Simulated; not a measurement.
# Ag4S4C4N4, r2SCAN: a self-consistent calculation at fixed positions

Program: an electronic-structure code (development build), plane waves with its own PAW datasets. The cell matches entry 8100412 of the Crystallography Open Database, at 1.029 times its volume per atom.

## Input

Lengths are in Å, energies in eV and positions fractional. Keys for the starting density, mixing and convergence are left out.

```yaml
crystal:
  lattice:
    - [4.43794082, 4.03715317, 0.0]
    - [4.43794082, -4.03715317, 0.0]
    - [0.54188105, 0.0, -8.26756271]
  atoms:
    - { symbol: Ag, position: [0.45804, 0.75408, 0.90484] }
    - { symbol: Ag, position: [0.24592, 0.54196, 0.59516] }
    - { symbol: Ag, position: [0.54196, 0.24592, 0.09516] }
    - { symbol: Ag, position: [0.75408, 0.45804, 0.40484] }
    - { symbol: S, position: [0.70259, 0.76679, 0.193] }
    - { symbol: S, position: [0.23321, 0.29741, 0.307] }
    - { symbol: S, position: [0.29741, 0.23321, 0.807] }
    - { symbol: S, position: [0.76679, 0.70259, 0.693] }
    - { symbol: C, position: [0.9577, 0.7517, 0.1064] }
    - { symbol: C, position: [0.2483, 0.0423, 0.3936] }
    - { symbol: C, position: [0.0423, 0.2483, 0.8936] }
    - { symbol: C, position: [0.7517, 0.9577, 0.6064] }
    - { symbol: "N", position: [0.1411, 0.7397, 0.0439] }
    - { symbol: "N", position: [0.2603, 0.8589, 0.4561] }
    - { symbol: "N", position: [0.8589, 0.2603, 0.9561] }
    - { symbol: "N", position: [0.7397, 0.1411, 0.5439] }
kpoints:
  mp_grid: { grid: [3, 3, 2], shift: [0.5, 0.5, 0.0] }
magnetization:
  spin_polarized: false
scf:
  occupations: { method: fermi_dirac }
  lower_state_search: "off"
hamiltonian:
  pseudopotentials: { kind: paw }
  xc: r2scan
basis:
  ecutwfc: 500
```

## Result

- Free energy: -36581.3288 eV per cell, -2286.3331 eV per atom (its zero depends on the PAW datasets)
- Energy extrapolated to zero smearing: -36581.3288 eV per cell
- Valence electrons: 136
- k-points at the start of the run: 8
- Spin: not polarised

Electrons near each atom are the smooth valence density's integral over a sphere (radii in Å: Ag 1.40, S 1.32, C 1.06, N 1.02). The spheres may overlap, only waves up to 11 Å⁻¹ are summed, and the values aren't ionic charges.

| Atom | Electrons |
|---|---|
| Ag 1 | 17.96 |
| Ag 2 | 17.96 |
| Ag 3 | 17.96 |
| Ag 4 | 17.96 |
| S 5 | 5.65 |
| S 6 | 5.65 |
| S 7 | 5.65 |
| S 8 | 5.65 |
| C 9 | 4.74 |
| C 10 | 4.74 |
| C 11 | 4.74 |
| C 12 | 4.74 |
| N 13 | 5.27 |
| N 14 | 5.27 |
| N 15 | 5.27 |
| N 16 | 5.27 |

Long-wave Fourier components of the smooth valence density, as its integral over the cell times exp(-iG·r), in electrons:

| h k l | d, Å | Re | Im |
|---|---|---|---|
| 0 1 0 | 5.967 | -21.8 | 0.00 |
| 1 0 0 | 5.967 | -21.8 | 0.00 |
| 0 1 1 | 4.943 | 1.48 | 0.00 |
| 1 0 1 | 4.943 | -1.48 | 0.00 |
| 0 1 -1 | 4.740 | 32.1 | 0.00 |
| 1 0 -1 | 4.740 | -32.1 | 0.00 |
| 1 1 0 | 4.428 | 7.98 | 0.00 |
| 0 0 2 | 4.134 | 27.1 | 0.00 |
| 1 -1 0 | 4.037 | -13.2 | 0.00 |
| 1 -1 1 | 3.628 | -34.4 | 0.00 |
| 1 -1 -1 | 3.628 | 34.4 | 0.00 |
| 0 1 2 | 3.470 | -7.87 | 0.00 |
| 1 0 2 | 3.470 | -7.87 | 0.00 |
| 0 1 -2 | 3.330 | 0.21 | 0.00 |

This state isn't known to be the ground state.
